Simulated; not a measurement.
# Cr4O16V4, r2SCAN +U: a self-consistent calculation at fixed positions

Program: an electronic-structure code (development build), plane waves with its own PAW datasets. The cell is disordered. It was generated, and needn't be a real material.

## Input

Lengths are in Å, energies in eV and positions fractional. Keys for the starting density, mixing and convergence are left out.

```yaml
crystal:
  lattice:
    - [6.768124, 0.412288, -1.115247]
    - [-1.358412, 6.115271, 0.549599]
    - [-1.227771, 0.84087, 6.906351]
  atoms:
    - { symbol: Cr, position: [0.133118, 0.584416, 0.036074], spin: 3.0 }
    - { symbol: Cr, position: [0.668352, 0.07306, 0.539304], spin: 3.0 }
    - { symbol: Cr, position: [0.998934, 0.355874, 0.714599], spin: 3.0 }
    - { symbol: Cr, position: [0.444574, 0.902106, 0.81219], spin: 3.0 }
    - { symbol: O, position: [0.095341, 0.873971, 0.318107] }
    - { symbol: O, position: [0.411918, 0.230361, 0.579085] }
    - { symbol: O, position: [0.75145, 0.321904, 0.060901] }
    - { symbol: O, position: [0.833896, 0.596852, 0.108415] }
    - { symbol: O, position: [0.721097, 0.842129, 0.09177] }
    - { symbol: O, position: [0.391958, 0.353312, 0.295798] }
    - { symbol: O, position: [0.654507, 0.419122, 0.232335] }
    - { symbol: O, position: [0.658986, 0.641448, 0.856412] }
    - { symbol: O, position: [0.484136, 0.633875, 0.158566] }
    - { symbol: O, position: [0.36729, 0.438614, 0.942963] }
    - { symbol: O, position: [0.777199, 0.97944, 0.299829] }
    - { symbol: O, position: [0.363149, 0.841881, 0.461865] }
    - { symbol: O, position: [0.851868, 0.684861, 0.335148] }
    - { symbol: O, position: [0.952404, 0.020378, 0.071241] }
    - { symbol: O, position: [0.754747, 0.172602, 0.872548] }
    - { symbol: O, position: [0.316767, 0.233293, 0.786835] }
    - { symbol: V, position: [0.388196, 0.056735, 0.138877], spin: 2.0 }
    - { symbol: V, position: [0.603867, 0.580495, 0.523062], spin: 2.0 }
    - { symbol: V, position: [0.014403, 0.829551, 0.63327], spin: 2.0 }
    - { symbol: V, position: [0.064134, 0.253965, 0.363196], spin: 2.0 }
kpoints:
  mp_grid: { grid: [3, 3, 3], shift: [0.5, 0.0, 0.5] }
magnetization:
  spin_polarized: true
scf:
  occupations: { method: cold, width: 0.0169 }
hamiltonian:
  pseudopotentials: { kind: paw }
  xc: r2scan
  hubbard:
    projectors: all-electron-ortho-atomic
    sites:
      - { species: Cr, l: d, u_eff: 1.25 }
      - { species: V, l: d, u_eff: 2.12 }
      - { species: O, l: p, u_eff: 3.66 }
basis:
  ecutwfc: 500
```

## Result

- Free energy: -34206.5526 eV per cell, -1425.2730 eV per atom (its zero depends on the PAW datasets)
- Energy extrapolated to zero smearing: -34206.5526 eV per cell
- Valence electrons: 204
- k-points at the start of the run: 14
- Spin: collinear

Electrons near each atom are the smooth valence density's integral over a sphere (radii in Å: Cr 1.40, O 0.95, V 1.40). The spheres may overlap, only waves up to 11 Å⁻¹ are summed, and the values aren't ionic charges. The spin moments are the program's own, from other spheres that don't overlap.

| Atom | Electrons | Spin moment, μB |
|---|---|---|
| Cr 1 | 12.91 | 3.56 |
| Cr 2 | 12.99 | 3.52 |
| Cr 3 | 12.95 | -3.60 |
| Cr 4 | 12.84 | -3.34 |
| O 5 | 5.45 | 0.39 |
| O 6 | 5.54 | -0.52 |
| O 7 | 5.31 | 1.09 |
| O 8 | 5.50 | -0.73 |
| O 9 | 5.38 | 1.25 |
| O 10 | 5.52 | 0.56 |
| O 11 | 5.41 | -1.07 |
| O 12 | 5.48 | -0.38 |
| O 13 | 5.48 | -0.83 |
| O 14 | 5.43 | -0.62 |
| O 15 | 5.57 | -0.09 |
| O 16 | 5.55 | -0.31 |
| O 17 | 5.46 | 1.12 |
| O 18 | 5.43 | 0.61 |
| O 19 | 5.43 | -0.73 |
| O 20 | 5.50 | 0.44 |
| V 21 | 11.47 | 2.46 |
| V 22 | 11.56 | 2.37 |
| V 23 | 11.68 | -2.38 |
| V 24 | 11.53 | 2.41 |

Long-wave Fourier components of the smooth valence density, as its integral over the cell times exp(-iG·r), in electrons:

| h k l | d, Å | Re | Im |
|---|---|---|---|
| 0 0 1 | 6.555 | 0.80 | -7.78 |
| 1 0 0 | 6.472 | -7.33 | 10.3 |
| 0 1 0 | 6.076 | 3.75 | -1.82 |
| 1 0 -1 | 5.485 | -6.66 | -3.89 |
| 0 1 1 | 4.973 | -9.23 | 7.71 |
| 1 -1 -1 | 4.697 | -2.63 | 19.8 |
| 1 -1 0 | 4.668 | -0.43 | 0.63 |
| 1 1 0 | 4.225 | -12.8 | -1.21 |
| 0 1 -1 | 4.073 | -16.1 | 2.07 |
| 1 0 1 | 4.047 | 2.85 | -8.62 |
| 1 1 -1 | 3.644 | -8.51 | 10.1 |
| 1 1 1 | 3.465 | -0.54 | -4.62 |
| 1 0 -2 | 3.349 | -14.7 | 11.0 |
| 2 0 -1 | 3.316 | -16.1 | 2.08 |

This state isn't known to be the ground state.
